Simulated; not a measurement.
# TlAg2PS4, LDA: a self-consistent calculation at fixed positions

Program: an electronic-structure code (development build), plane waves with its own PAW datasets. The cell is a known structure type with other elements put in, at an estimated volume, with no exact symmetry. It was generated, and needn't be a real material.

## Input

Lengths are in Å, energies in eV and positions fractional. Keys for the starting density, mixing and convergence are left out.

```yaml
crystal:
  lattice:
    - [-3.20633862, 3.24189896, 4.08971643]
    - [3.1570417, -3.1392755, 3.96610309]
    - [3.33593754, 3.26887342, -4.00621468]
  atoms:
    - { symbol: Tl, position: [0.506475, 0.507295, 0.011225] }
    - { symbol: Ag, position: [0.75175, 0.26394, 0.499565] }
    - { symbol: Ag, position: [0.245212, 0.74491, 0.494674] }
    - { symbol: P, position: [0.007179, 0.004305, 0.002154] }
    - { symbol: S, position: [0.324942, 0.319852, 0.360962] }
    - { symbol: S, position: [0.679746, 0.03499, 0.997055] }
    - { symbol: S, position: [0.967259, 0.956418, 0.64553] }
    - { symbol: S, position: [0.049538, 0.670706, 0.002001] }
kpoints:
  mp_grid: { grid: [4, 4, 4], shift: [0.5, 0.0, 0.5] }
magnetization:
  spin_polarized: false
scf:
  occupations: { method: fermi_dirac, width: 0.0432 }
  lower_state_search: "off"
hamiltonian:
  pseudopotentials: { kind: paw }
  xc: lda
basis:
  ecutwfc: 420
```

## Result

- Free energy: -30268.7519 eV per cell, -3783.5940 eV per atom (its zero depends on the PAW datasets)
- Energy extrapolated to zero smearing: -30268.7519 eV per cell
- Valence electrons: 80
- k-points at the start of the run: 32
- Spin: not polarised

Electrons near each atom are the smooth valence density's integral over a sphere (radii in Å: Tl 1.40, Ag 1.40, P 1.39, S 1.32). The spheres may overlap, only waves up to 11 Å⁻¹ are summed, and the values aren't ionic charges.

| Atom | Electrons |
|---|---|
| Tl 1 | 11.17 |
| Ag 2 | 18.05 |
| Ag 3 | 18.08 |
| P 4 | 5.78 |
| S 5 | 5.52 |
| S 6 | 5.48 |
| S 7 | 5.54 |
| S 8 | 5.50 |

Long-wave Fourier components of the smooth valence density, as its integral over the cell times exp(-iG·r), in electrons:

| h k l | d, Å | Re | Im |
|---|---|---|---|
| 1 0 0 | 5.126 | -1.37 | -0.12 |
| 1 0 -1 | 5.085 | -2.06 | -0.66 |
| 0 1 0 | 5.021 | -4.05 | 0.55 |
| 0 1 -1 | 4.998 | -0.51 | -0.51 |
| 0 0 1 | 4.689 | -15.6 | -1.16 |
| 1 -1 0 | 4.505 | -15.9 | -1.18 |
| 1 1 -1 | 4.027 | -21.1 | 0.79 |
| 1 -1 1 | 3.253 | 28.4 | 1.47 |
| 1 -1 -1 | 3.244 | 28.3 | 1.45 |
| 1 1 0 | 3.069 | 33.9 | 7.49 |
| 2 0 -1 | 3.043 | 33.3 | -8.90 |
| 1 1 -2 | 3.041 | 33.6 | 7.33 |
| 0 2 -1 | 2.963 | 33.4 | -10.3 |
| 1 0 1 | 2.791 | -7.31 | 5.63 |

This state isn't known to be the ground state.
